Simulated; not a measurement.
# W12Al24, a composed functional: a self-consistent calculation at fixed positions

Program: an electronic-structure code (development build), plane waves with its own PAW datasets. The cell is a slab in vacuum. It was generated, and needn't be a real material.

## Input

Lengths are in Å, energies in eV and positions fractional. Keys for the starting density, mixing and convergence are left out.

```yaml
crystal:
  lattice:
    - [4.806609, 0.0, 0.0]
    - [-2.256144, -4.15344, 0.0]
    - [0.0, 0.0, 40.68745676]
  atoms:
    - { symbol: W, position: [0.460449, 0.462285, 0.20943549] }
    - { symbol: W, position: [0.474696, 0.452126, 0.36960891] }
    - { symbol: W, position: [0.4123, 0.385521, 0.52660925] }
    - { symbol: W, position: [0.426835, 0.352886, 0.68471972] }
    - { symbol: W, position: [0.464764, 0.964897, 0.31476852] }
    - { symbol: W, position: [0.505405, 0.971717, 0.4735799] }
    - { symbol: W, position: [0.410824, 0.826506, 0.63476888] }
    - { symbol: W, position: [0.430089, 0.805854, 0.79109041] }
    - { symbol: W, position: [0.006867, 0.478248, 0.26229513] }
    - { symbol: W, position: [0.966995, 0.42443, 0.41918233] }
    - { symbol: W, position: [0.935864, 0.371634, 0.57860623] }
    - { symbol: W, position: [0.88755, 0.341116, 0.737407] }
    - { symbol: Al, position: [0.147936, 0.800003, 0.20890959] }
    - { symbol: Al, position: [0.114561, 0.757103, 0.36586397] }
    - { symbol: Al, position: [0.124401, 0.740079, 0.52377557] }
    - { symbol: Al, position: [0.096019, 0.711145, 0.68512983] }
    - { symbol: Al, position: [0.793144, 0.626239, 0.31154241] }
    - { symbol: Al, position: [0.818448, 0.603565, 0.47278531] }
    - { symbol: Al, position: [0.768824, 0.53879, 0.63335558] }
    - { symbol: Al, position: [0.72569, 0.491151, 0.78582522] }
    - { symbol: Al, position: [0.681503, 0.830355, 0.26259918] }
    - { symbol: Al, position: [0.635386, 0.754616, 0.41789277] }
    - { symbol: Al, position: [0.649341, 0.732038, 0.57435042] }
    - { symbol: Al, position: [0.609043, 0.696016, 0.73506122] }
    - { symbol: Al, position: [0.793868, 0.171567, 0.21066495] }
    - { symbol: Al, position: [0.796549, 0.11187, 0.36877189] }
    - { symbol: Al, position: [0.777636, 0.052075, 0.52509872] }
    - { symbol: Al, position: [0.751169, 0.022933, 0.68511392] }
    - { symbol: Al, position: [0.108558, 0.274507, 0.31369198] }
    - { symbol: Al, position: [0.121846, 0.226038, 0.47113424] }
    - { symbol: Al, position: [0.092993, 0.189735, 0.62719415] }
    - { symbol: Al, position: [0.043149, 0.120764, 0.78792263] }
    - { symbol: Al, position: [0.284059, 0.122119, 0.26290677] }
    - { symbol: Al, position: [0.303713, 0.095879, 0.42265416] }
    - { symbol: Al, position: [0.27265, 0.066286, 0.58160961] }
    - { symbol: Al, position: [0.257977, 0.004335, 0.73584344] }
kpoints:
  mp_grid: { grid: [4, 4, 1], shift: [0.0, 0.0, 0.0] }
magnetization:
  spin_polarized: false
scf:
  occupations: { method: fermi_dirac }
  lower_state_search: "off"
hamiltonian:
  pseudopotentials: { kind: paw }
  xc: { exchange: rpbe, correlation: lda }
efield:
  axis: 3
  dipole_correction: true
basis:
  ecutwfc: 420
```

## Result

- Free energy: -139071.4573 eV per cell, -3863.0960 eV per atom (its zero depends on the PAW datasets)
- Energy extrapolated to zero smearing: -139071.0837 eV per cell
- Valence electrons: 240
- k-points at the start of the run: 10
- Spin: not polarised

Electrons near each atom are the smooth valence density's integral over a sphere (radii in Å: W 1.40, Al 1.40). The spheres may overlap, only waves up to 11 Å⁻¹ are summed, and the values aren't ionic charges.

| Atom | Electrons |
|---|---|
| W 1 | 12.44 |
| W 2 | 12.66 |
| W 3 | 12.67 |
| W 4 | 12.67 |
| W 5 | 12.65 |
| W 6 | 12.75 |
| W 7 | 12.64 |
| W 8 | 12.43 |
| W 9 | 12.78 |
| W 10 | 12.71 |
| W 11 | 12.68 |
| W 12 | 12.77 |
| Al 13 | 2.39 |
| Al 14 | 2.63 |
| Al 15 | 2.62 |
| Al 16 | 2.81 |
| Al 17 | 2.70 |
| Al 18 | 2.65 |
| Al 19 | 2.65 |
| Al 20 | 2.63 |
| Al 21 | 2.73 |
| Al 22 | 2.80 |
| Al 23 | 2.69 |
| Al 24 | 2.83 |
| Al 25 | 2.46 |
| Al 26 | 2.76 |
| Al 27 | 2.83 |
| Al 28 | 2.75 |
| Al 29 | 2.71 |
| Al 30 | 2.79 |
| Al 31 | 2.79 |
| Al 32 | 2.41 |
| Al 33 | 2.77 |
| Al 34 | 2.74 |
| Al 35 | 2.71 |
| Al 36 | 2.71 |

Long-wave Fourier components of the smooth valence density, as its integral over the cell times exp(-iG·r), in electrons:

| h k l | d, Å | Re | Im |
|---|---|---|---|
| 0 0 1 | 40.688 | -110 | -0.19 |
| 0 0 2 | 20.344 | -45.2 | 0.06 |
| 0 0 3 | 13.562 | 12.9 | -0.78 |
| 0 0 4 | 10.172 | 30.2 | 1.51 |
| 0 0 5 | 8.137 | 11.0 | -0.50 |
| 0 0 6 | 6.781 | -12.0 | -1.48 |
| 0 0 7 | 5.812 | -15.7 | 2.94 |
| 0 0 8 | 5.086 | -3.04 | -3.14 |
| 0 0 9 | 4.521 | 10.3 | 1.31 |
| 1 0 0 | 4.224 | -31.7 | -10.1 |
| 1 0 1 | 4.201 | 11.7 | 2.67 |
| 1 0 -1 | 4.201 | 13.5 | 4.65 |
| 0 1 0 | 4.153 | -30.0 | -16.5 |
| 1 0 2 | 4.136 | 1.47 | 1.58 |

This state isn't known to be the ground state.
